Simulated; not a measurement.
# N4Be4Ca2, PBE: a self-consistent calculation at fixed positions

Program: an electronic-structure code (development build), plane waves with its own PAW datasets. The cell is strained, with displaced atoms. It was generated, and needn't be a real material.

## Input

Lengths are in Å, energies in eV and positions fractional. Keys for the starting density, mixing and convergence are left out.

```yaml
crystal:
  lattice:
    - [-2.721683, 2.795919, 3.423157]
    - [2.869605, -2.763841, 3.516805]
    - [2.769195, 2.811353, -3.397226]
  atoms:
    - { symbol: "N", position: [0.340486, 0.846172, 0.164895] }
    - { symbol: "N", position: [0.826352, 0.659495, 0.501454] }
    - { symbol: "N", position: [0.682936, 0.163405, 0.841601] }
    - { symbol: "N", position: [0.166602, 0.325735, 0.488732] }
    - { symbol: Be, position: [0.873258, 0.380335, 0.248251] }
    - { symbol: Be, position: [0.383276, 0.119595, 0.512835] }
    - { symbol: Be, position: [0.105177, 0.628967, 0.738105] }
    - { symbol: Be, position: [0.624692, 0.872464, 0.490805] }
    - { symbol: Ca, position: [0.245521, 0.254284, 0.989005] }
    - { symbol: Ca, position: [0.749921, 0.755249, 0.991021] }
kpoints:
  mp_grid: { grid: [4, 4, 5], shift: [0.5, 0.5, 0.0] }
magnetization:
  spin_polarized: false
scf:
  occupations: { method: fermi_dirac }
  lower_state_search: "off"
hamiltonian:
  pseudopotentials: { kind: paw }
  xc: pbe
basis:
  ecutwfc: 420
```

## Result

- Free energy: -5551.2573 eV per cell, -555.1257 eV per atom (its zero depends on the PAW datasets)
- Energy extrapolated to zero smearing: -5551.2573 eV per cell
- Valence electrons: 48
- k-points at the start of the run: 40
- Spin: not polarised

Electrons near each atom are the smooth valence density's integral over a sphere (radii in Å: N 1.02, Be 1.31, Ca 1.40). The spheres may overlap, only waves up to 11 Å⁻¹ are summed, and the values aren't ionic charges.

| Atom | Electrons |
|---|---|
| N 1 | 5.01 |
| N 2 | 5.12 |
| N 3 | 5.05 |
| N 4 | 4.99 |
| Be 5 | 3.81 |
| Be 6 | 3.70 |
| Be 7 | 3.73 |
| Be 8 | 3.77 |
| Ca 9 | 8.52 |
| Ca 10 | 8.52 |

Long-wave Fourier components of the smooth valence density, as the integral over the cell of the density times exp(-iG·r), in electrons:

| h k l | d, Å | Re | Im |
|---|---|---|---|
| 0 1 0 | 4.467 | 0.45 | -0.29 |
| 1 0 0 | 4.379 | 0.30 | 0.55 |
| 0 1 -1 | 4.341 | 0.83 | -0.03 |
| 1 0 -1 | 4.285 | 0.53 | -0.26 |
| 0 0 1 | 4.008 | 7.83 | 0.53 |
| 1 -1 0 | 3.942 | 7.78 | 0.71 |
| 1 1 -1 | 3.467 | 6.34 | 0.65 |
| 1 -1 -1 | 2.817 | 3.82 | 0.11 |
| 1 -1 1 | 2.803 | 3.56 | 1.41 |
| 1 1 0 | 2.671 | -14.4 | -0.57 |
| 0 2 -1 | 2.634 | -14.1 | 1.76 |
| 1 1 -2 | 2.576 | -13.1 | 1.09 |
| 2 0 -1 | 2.574 | -13.1 | 1.05 |
| 0 1 1 | 2.413 | 7.65 | -0.14 |

This state isn't known to be the ground state.
